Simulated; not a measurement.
# Au4Be4, PBE: a self-consistent calculation at fixed positions

Program: an electronic-structure code (development build), plane waves with its own PAW datasets. The cell matches entry 1510595 of the Crystallography Open Database, at 0.984 times its volume per atom.

## Input

Lengths are in Å, energies in eV and positions fractional. Keys for the starting density, mixing and convergence are left out.

```yaml
crystal:
  lattice:
    - [4.642766, 0.0, 0.0]
    - [0.0, 4.642766, 0.0]
    - [0.0, 0.0, 4.642766]
  atoms:
    - { symbol: Au, position: [0.15, 0.15, 0.15] }
    - { symbol: Au, position: [0.35, 0.85, 0.65] }
    - { symbol: Au, position: [0.65, 0.35, 0.85] }
    - { symbol: Au, position: [0.85, 0.65, 0.35] }
    - { symbol: Be, position: [0.844, 0.844, 0.844] }
    - { symbol: Be, position: [0.656, 0.156, 0.344] }
    - { symbol: Be, position: [0.344, 0.656, 0.156] }
    - { symbol: Be, position: [0.156, 0.344, 0.656] }
kpoints:
  mp_grid: { grid: [4, 4, 4], shift: [0.0, 0.0, 0.0] }
magnetization:
  spin_polarized: false
scf:
  occupations: { method: fermi_dirac }
  lower_state_search: "off"
hamiltonian:
  pseudopotentials: { kind: paw }
  xc: pbe
basis:
  ecutwfc: 420
```

## Result

- Free energy: -52969.4701 eV per cell, -6621.1838 eV per atom (its zero depends on the PAW datasets)
- Energy extrapolated to zero smearing: -52969.4390 eV per cell
- Valence electrons: 84
- k-points at the start of the run: 11
- Spin: not polarised

Electrons near each atom are the smooth valence density's integral over a sphere (radii in Å: Au 1.40, Be 1.31). The spheres may overlap, only waves up to 11 Å⁻¹ are summed, and the values aren't ionic charges.

| Atom | Electrons |
|---|---|
| Au 1 | 18.12 |
| Au 2 | 18.12 |
| Au 3 | 18.12 |
| Au 4 | 18.12 |
| Be 5 | 2.08 |
| Be 6 | 2.08 |
| Be 7 | 2.08 |
| Be 8 | 2.08 |

Long-wave Fourier components of the smooth valence density, as its integral over the cell times exp(-iG·r), in electrons:

| h k l | d, Å | Re | Im |
|---|---|---|---|
| 0 1 1 | 3.283 | 0.00 | -22.6 |
| 0 1 -1 | 3.283 | 0.00 | -22.6 |
| 1 0 1 | 3.283 | 0.00 | -22.6 |
| 1 0 -1 | 3.283 | 0.00 | 22.6 |
| 1 1 0 | 3.283 | 0.00 | -22.6 |
| 1 -1 0 | 3.283 | 0.00 | -22.6 |
| 1 1 1 | 2.680 | 8.74 | 21.3 |
| 1 1 -1 | 2.680 | 8.74 | -21.3 |
| 1 -1 1 | 2.680 | 8.74 | -21.3 |
| 1 -1 -1 | 2.680 | 8.74 | 21.3 |
| 0 0 2 | 2.321 | -11.1 | 0.00 |
| 0 2 0 | 2.321 | -11.1 | 0.00 |
| 2 0 0 | 2.321 | -11.1 | 0.00 |
| 0 1 2 | 2.076 | 0.00 | -16.5 |

This state isn't known to be the ground state.
